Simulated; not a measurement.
# Pt3Se2Cd2, a composed functional: a self-consistent calculation at fixed positions

Program: an electronic-structure code (development build), plane waves with its own PAW datasets. The cell is a known structure type with other elements put in, at an estimated volume. It was generated, and needn't be a real material.

## Input

Lengths are in Å, energies in eV and positions fractional. Keys for the starting density, mixing and convergence are left out.

```yaml
crystal:
  lattice:
    - [2.795098, 4.841247, 0.0]
    - [-2.795098, 4.841247, 0.0]
    - [0.0, -3.227498, 4.739529]
  atoms:
    - { symbol: Pt, position: [0.0, 0.0, 0.5] }
    - { symbol: Pt, position: [0.5, 0.0, 0.5] }
    - { symbol: Pt, position: [0.0, 0.5, 0.5] }
    - { symbol: Se, position: [0.2809, 0.2809, 0.8427] }
    - { symbol: Se, position: [0.7191, 0.7191, 0.1573] }
    - { symbol: Cd, position: [0.5, 0.5, 0.5] }
    - { symbol: Cd, position: [0.0, 0.0, 0.0] }
kpoints:
  mp_grid: { grid: [4, 4, 4], shift: [0.0, 0.0, 0.0] }
magnetization:
  spin_polarized: false
scf:
  occupations: { method: fermi_dirac }
  lower_state_search: "off"
hamiltonian:
  pseudopotentials: { kind: paw }
  xc: { exchange: r2scan, correlation: pbe }
basis:
  ecutwfc: 500
```

## Result

- Free energy: -65097.6237 eV per cell, -9299.6605 eV per atom (its zero depends on the PAW datasets)
- Energy extrapolated to zero smearing: -65097.5923 eV per cell
- Valence electrons: 126
- k-points at the start of the run: 13
- Spin: not polarised

Electrons near each atom are the smooth valence density's integral over a sphere (radii in Å: Pt 1.40, Se 1.40, Cd 1.40). The spheres may overlap, only waves up to 11 Å⁻¹ are summed, and the values aren't ionic charges.

| Atom | Electrons |
|---|---|
| Pt 1 | 17.41 |
| Pt 2 | 17.41 |
| Pt 3 | 17.41 |
| Se 4 | 15.70 |
| Se 5 | 15.70 |
| Cd 6 | 18.82 |
| Cd 7 | 18.70 |

Long-wave Fourier components of the smooth valence density, as its integral over the cell times exp(-iG·r), in electrons:

| h k l | d, Å | Re | Im |
|---|---|---|---|
| 0 0 1 | 4.739 | -28.8 | 0.00 |
| 1 1 -1 | 4.583 | 9.19 | 0.00 |
| 0 1 0 | 4.583 | 9.19 | 0.00 |
| 1 0 0 | 4.583 | 9.19 | 0.00 |
| 1 1 0 | 4.002 | -5.31 | 0.00 |
| 0 1 -1 | 4.002 | -5.31 | 0.00 |
| 1 0 -1 | 4.002 | -5.31 | 0.00 |
| 0 1 1 | 2.865 | 30.6 | 0.00 |
| 1 0 1 | 2.865 | 30.6 | 0.00 |
| 1 1 -2 | 2.865 | 30.6 | 0.00 |
| 1 2 -1 | 2.795 | 36.1 | 0.00 |
| 1 -1 0 | 2.795 | 36.1 | 0.00 |
| 2 1 -1 | 2.795 | 36.1 | 0.00 |
| 1 1 1 | 2.452 | -6.95 | 0.00 |

This state isn't known to be the ground state.
